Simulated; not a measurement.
# ZnH6, r2SCAN: a self-consistent calculation at fixed positions

Program: an electronic-structure code (development build), plane waves with its own PAW datasets. The system is an isolated atom, molecule or cluster in a periodic box.

## Input

Lengths are in Å, energies in eV and positions fractional. Keys for the starting density, mixing and convergence are left out.

```yaml
crystal:
  lattice:
    - [12.123712, 0.0, 0.0]
    - [0.0, 12.028446, 0.0]
    - [0.0, 0.0, 12.209459]
  atoms:
    - { symbol: Zn, position: [0.503889586, 0.496968348, 0.50184124] }
    - { symbol: H, position: [0.605574666, 0.455248634, 0.51465886] }
    - { symbol: H, position: [0.543823899, 0.602450794, 0.534285742] }
    - { symbol: H, position: [0.394425334, 0.545188723, 0.491921788] }
    - { symbol: H, position: [0.458169877, 0.397549206, 0.456467391] }
    - { symbol: H, position: [0.477795111, 0.459808834, 0.608344697] }
    - { symbol: H, position: [0.526426308, 0.534728422, 0.391655303] }
kpoints:
  mp_grid: { grid: [1, 1, 1], shift: [0.0, 0.0, 0.0] }
magnetization:
  spin_polarized: false
scf:
  occupations: { method: fermi_dirac }
  lower_state_search: "off"
hamiltonian:
  pseudopotentials: { kind: paw }
  xc: r2scan
basis:
  ecutwfc: 500
```

## Result

- Free energy: -3414.6314 eV per cell, -487.8045 eV per atom (its zero depends on the PAW datasets)
- Energy extrapolated to zero smearing: -3414.6314 eV per cell
- Valence electrons: 18
- k-points at the start of the run: 1
- Spin: not polarised

Electrons near each atom are the smooth valence density's integral over a sphere (radii in Å: Zn 1.40, H 0.66). The spheres may overlap, only waves up to 11 Å⁻¹ are summed, and the values aren't ionic charges.

| Atom | Electrons |
|---|---|
| Zn 1 | 13.19 |
| H 2 | 0.72 |
| H 3 | 0.66 |
| H 4 | 0.64 |
| H 5 | 0.66 |
| H 6 | 0.67 |
| H 7 | 0.64 |

Long-wave Fourier components of the smooth valence density, as its integral over the cell times exp(-iG·r), in electrons:

| h k l | d, Å | Re | Im |
|---|---|---|---|
| 0 0 1 | 12.210 | -17.0 | 0.12 |
| 1 0 0 | 12.124 | -17.0 | 0.32 |
| 0 1 0 | 12.028 | -17.0 | -0.26 |
| 1 0 1 | 8.603 | 16.1 | -0.42 |
| 1 0 -1 | 8.603 | 16.1 | -0.19 |
| 0 1 1 | 8.569 | 16.1 | 0.11 |
| 0 1 -1 | 8.569 | 16.0 | 0.36 |
| 1 1 0 | 8.539 | 16.0 | -0.06 |
| 1 -1 0 | 8.539 | 16.1 | -0.56 |
| 1 1 1 | 6.997 | -15.2 | 0.20 |
| 1 1 -1 | 6.997 | -15.2 | -0.06 |
| 1 -1 1 | 6.997 | -15.2 | 0.64 |
| 1 -1 -1 | 6.997 | -15.3 | 0.43 |
| 0 0 2 | 6.105 | 14.5 | -0.24 |

This state isn't known to be the ground state.
